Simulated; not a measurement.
# Os2O4, PBEsol +U with spin-orbit coupling: a self-consistent calculation at fixed positions

Program: an electronic-structure code (development build), plane waves with its own PAW datasets. The cell is a known structure type with other elements put in, at an estimated volume. It was generated, and needn't be a real material.

## Input

Lengths are in Å, energies in eV and positions fractional. Keys for the starting density, mixing and convergence are left out.

```yaml
crystal:
  lattice:
    - [4.64286156, 0.0, 0.0]
    - [0.0, 4.64286156, 0.0]
    - [0.0, 0.0, 3.05199283]
  atoms:
    - { symbol: Os, position: [0.0, 0.0, 0.0] }
    - { symbol: Os, position: [0.5, 0.5, 0.5] }
    - { symbol: O, position: [0.304, 0.304, 0.0] }
    - { symbol: O, position: [0.696, 0.696, 0.0] }
    - { symbol: O, position: [0.804, 0.196, 0.5] }
    - { symbol: O, position: [0.196, 0.804, 0.5] }
kpoints:
  mp_grid: { grid: [4, 4, 6], shift: [0.5, 0.5, 0.5] }
magnetization:
  noncollinear: true
  spin_orbit: true
scf:
  occupations: { method: fermi_dirac, width: 0.0222 }
hamiltonian:
  pseudopotentials: { kind: paw_fr }
  xc: pbesol
  hubbard:
    projectors: all-electron-ortho-atomic
    sites: [{ species: Os, l: d, u_eff: 2.63 }]
basis:
  ecutwfc: 420
```

## Result

- Free energy: -24793.7804 eV per cell, -4132.2967 eV per atom (its zero depends on the PAW datasets)
- Energy extrapolated to zero smearing: -24793.7801 eV per cell
- Valence electrons: 56
- k-points at the start of the run: 9
- Spin: spinor wavefunctions, with every site's spin moment under 0.01 μB

Electrons near each atom are the smooth valence density's integral over a sphere (radii in Å: Os 1.40, O 0.95). The spheres may overlap, only waves up to 11 Å⁻¹ are summed, and the values aren't ionic charges.

| Atom | Electrons |
|---|---|
| Os 1 | 15.39 |
| Os 2 | 15.39 |
| O 3 | 5.76 |
| O 4 | 5.76 |
| O 5 | 5.76 |
| O 6 | 5.76 |

Eigenvalues of the Hubbard occupation matrices (spin and orbital together):

- Os 1 5d: 0.37 0.37 0.39 0.39 0.45 0.45 0.88 0.88 0.97 0.97
- Os 2 5d: 0.37 0.37 0.39 0.39 0.45 0.45 0.88 0.88 0.97 0.97

Long-wave Fourier components of the smooth valence density, as its integral over the cell times exp(-iG·r), in electrons:

| h k l | d, Å | Re | Im |
|---|---|---|---|
| 1 1 0 | 3.283 | 21.4 | 0.00 |
| 1 -1 0 | 3.283 | 21.4 | 0.00 |
| 0 1 1 | 2.550 | 9.71 | 0.00 |
| 0 1 -1 | 2.550 | 9.71 | 0.00 |
| 1 0 1 | 2.550 | 9.71 | 0.00 |
| 1 0 -1 | 2.550 | 9.71 | 0.00 |
| 0 2 0 | 2.321 | 2.15 | 0.00 |
| 2 0 0 | 2.321 | 2.15 | 0.00 |
| 1 1 1 | 2.235 | -12.1 | 0.00 |
| 1 1 -1 | 2.235 | -12.1 | 0.00 |
| 1 -1 1 | 2.235 | 12.1 | 0.00 |
| 1 -1 -1 | 2.235 | 12.1 | 0.00 |
| 1 2 0 | 2.076 | 7.49 | 0.00 |
| 1 -2 0 | 2.076 | -7.49 | 0.00 |

A later search on this cell and these settings reached a state 11 meV per atom lower, so the state above isn't the ground state.
